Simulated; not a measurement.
# Co4Pb2O4, PBE +U: a self-consistent calculation at fixed positions

Program: an electronic-structure code (development build), plane waves with its own PAW datasets. The cell is a known structure type with other elements put in, at an estimated volume. It was generated, and needn't be a real material.

## Input

Lengths are in Å, energies in eV and positions fractional. Keys for the starting density, mixing and convergence are left out.

```yaml
crystal:
  lattice:
    - [4.02806988, 4.06084365, 0.0]
    - [4.02806988, -4.06084365, 0.0]
    - [3.99049653, 0.0, -4.33643247]
  atoms:
    - { symbol: Co, position: [0.0, 0.0, 0.0], spin: 3.0 }
    - { symbol: Co, position: [0.0, 0.0, 0.5], spin: 3.0 }
    - { symbol: Pb, position: [0.3725, 0.6275, 0.75], spin: 0.0 }
    - { symbol: Pb, position: [0.6275, 0.3725, 0.25], spin: 0.0 }
    - { symbol: O, position: [0.3541, 0.9875, 0.7899], spin: 0.0 }
    - { symbol: O, position: [0.0125, 0.6459, 0.7101], spin: 0.0 }
    - { symbol: O, position: [0.6459, 0.0125, 0.2101], spin: 0.0 }
    - { symbol: O, position: [0.9875, 0.3541, 0.2899], spin: 0.0 }
    - { symbol: Co, position: [0.5, 0.0, 0.0], spin: -3.0 }
    - { symbol: Co, position: [0.0, 0.5, 0.5], spin: -3.0 }
kpoints:
  mp_grid: { grid: [4, 4, 4], shift: [0.5, 0.5, 0.5] }
magnetization:
  spin_polarized: true
scf:
  occupations: { method: fermi_dirac }
hamiltonian:
  pseudopotentials: { kind: paw }
  xc: pbe
  hubbard:
    projectors: all-electron-ortho-atomic
    sites: [{ species: Co, l: d, u_eff: 2.96 }]
basis:
  ecutwfc: 420
```

## Result

- Free energy: -46576.2357 eV per cell, -4657.6236 eV per atom (its zero depends on the PAW datasets)
- Energy extrapolated to zero smearing: -46576.2281 eV per cell
- Valence electrons: 120
- k-points at the start of the run: 20
- Spin: collinear
- Total spin moment of the cell: about 0.0 μB

Electrons near each atom are the smooth valence density's integral over a sphere (radii in Å: Co 1.39, Pb 1.40, O 0.95). The spheres may overlap, only waves up to 11 Å⁻¹ are summed, and the values aren't ionic charges. The spin moments are the program's own, from other spheres that don't overlap.

| Atom | Electrons | Spin moment, μB |
|---|---|---|
| Co 1 | 16.94 | 1.75 |
| Co 2 | 16.94 | 1.75 |
| Pb 3 | 12.03 | 0.00 |
| Pb 4 | 12.03 | 0.00 |
| O 5 | 5.79 | 0.00 |
| O 6 | 5.79 | 0.00 |
| O 7 | 5.79 | 0.00 |
| O 8 | 5.79 | 0.00 |
| Co 9 | 16.98 | -1.75 |
| Co 10 | 16.98 | -1.75 |

Long-wave Fourier components of the smooth valence density, as its integral over the cell times exp(-iG·r), in electrons:

| h k l | d, Å | Re | Im |
|---|---|---|---|
| 1 0 0 | 4.788 | 19.2 | 0.00 |
| 0 1 0 | 4.788 | 19.2 | 0.00 |
| 0 1 1 | 4.761 | 9.87 | 0.00 |
| 1 0 1 | 4.761 | -9.87 | 0.00 |
| 1 -1 0 | 4.061 | -14.1 | 0.00 |
| 1 -1 -1 | 2.964 | 2.17 | 0.00 |
| 1 -1 1 | 2.964 | -2.17 | 0.00 |
| 1 1 0 | 2.964 | 5.17 | 0.00 |
| 1 1 2 | 2.938 | 0.54 | 0.00 |
| 0 2 1 | 2.860 | 23.5 | 0.00 |
| 2 0 1 | 2.860 | -23.5 | 0.00 |
| 0 1 -1 | 2.587 | 41.9 | 0.00 |
| 1 0 -1 | 2.587 | -41.9 | 0.00 |
| 0 1 2 | 2.574 | 31.8 | 0.00 |

This state isn't known to be the ground state.
